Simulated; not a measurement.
# SnF2N2H4SrPt3Al2, PBE: a self-consistent calculation at fixed positions

Program: an electronic-structure code (development build), plane waves with its own PAW datasets. The cell is a stack of two films. It was generated, and needn't be a real material.

## Input

Lengths are in Å, energies in eV and positions fractional. Keys for the starting density, mixing and convergence are left out.

```yaml
crystal:
  lattice:
    - [5.571375, -0.001786, -0.002194]
    - [-0.001192, 3.593668, -0.055326]
    - [-0.004558, -0.17229, 11.344848]
  atoms:
    - { symbol: Sn, position: [0.718842, 0.732258, 0.039964] }
    - { symbol: F, position: [0.700579, 0.244059, 0.34743] }
    - { symbol: F, position: [0.03497, 0.740671, 0.136678] }
    - { symbol: "N", position: [0.550473, 0.241781, 0.132629] }
    - { symbol: "N", position: [0.176696, 0.751887, 0.354218] }
    - { symbol: H, position: [0.350176, 0.24089, 0.130126] }
    - { symbol: H, position: [0.376164, 0.740276, 0.35369] }
    - { symbol: H, position: [0.606953, 0.240795, 0.204731] }
    - { symbol: H, position: [0.12113, 0.737379, 0.277164] }
    - { symbol: Sr, position: [0.92566, 0.090712, 0.533216] }
    - { symbol: Pt, position: [0.678837, 0.584269, 0.788777] }
    - { symbol: Pt, position: [0.18091, 0.591697, 0.793885] }
    - { symbol: Pt, position: [0.431242, 0.580182, 0.538335] }
    - { symbol: Al, position: [0.93191, 0.068358, 0.875307] }
    - { symbol: Al, position: [0.437247, 0.080677, 0.706406] }
kpoints:
  mp_grid: { grid: [3, 5, 2], shift: [0.0, 0.0, 0.5] }
magnetization:
  spin_polarized: false
scf:
  occupations: { method: fermi_dirac }
  lower_state_search: "off"
hamiltonian:
  pseudopotentials: { kind: paw }
  xc: pbe
basis:
  ecutwfc: 420
```

## Result

- Free energy: -50662.8000 eV per cell, -3377.5200 eV per atom (its zero depends on the PAW datasets)
- Energy extrapolated to zero smearing: -50662.7433 eV per cell
- Valence electrons: 112
- k-points at the start of the run: 15
- Spin: not polarised

Electrons near each atom are the smooth valence density's integral over a sphere (radii in Å: Sn 1.40, F 0.96, N 1.02, H 0.66, Sr 1.40, Pt 1.40, Al 1.40). The spheres may overlap, only waves up to 11 Å⁻¹ are summed, and the values aren't ionic charges.

| Atom | Electrons |
|---|---|
| Sn 1 | 12.26 |
| F 2 | 6.63 |
| F 3 | 6.68 |
| N 4 | 5.29 |
| N 5 | 5.09 |
| H 6 | 0.77 |
| H 7 | 0.82 |
| H 8 | 1.27 |
| H 9 | 1.14 |
| Sr 10 | 8.01 |
| Pt 11 | 17.21 |
| Pt 12 | 17.15 |
| Pt 13 | 16.79 |
| Al 14 | 2.56 |
| Al 15 | 2.60 |

Long-wave Fourier components of the smooth valence density, as its integral over the cell times exp(-iG·r), in electrons:

| h k l | d, Å | Re | Im |
|---|---|---|---|
| 0 0 1 | 11.341 | -2.00 | 19.0 |
| 0 0 2 | 5.670 | -4.39 | 0.08 |
| 1 0 0 | 5.571 | -8.63 | 9.07 |
| 1 0 -1 | 5.002 | 2.91 | 15.5 |
| 1 0 1 | 4.999 | 11.9 | 9.70 |
| 1 0 -2 | 3.976 | -7.85 | 0.76 |
| 1 0 2 | 3.973 | -5.18 | 9.92 |
| 0 0 3 | 3.780 | -24.1 | -21.1 |
| 0 1 0 | 3.592 | -26.9 | 24.5 |
| 0 1 -1 | 3.455 | 10.4 | 30.7 |
| 0 1 1 | 3.395 | -10.8 | -9.98 |
| 1 0 -3 | 3.129 | -7.33 | 13.0 |
| 1 0 3 | 3.127 | 7.89 | 7.31 |
| 0 1 -2 | 3.078 | 8.40 | 5.51 |

This state isn't known to be the ground state.
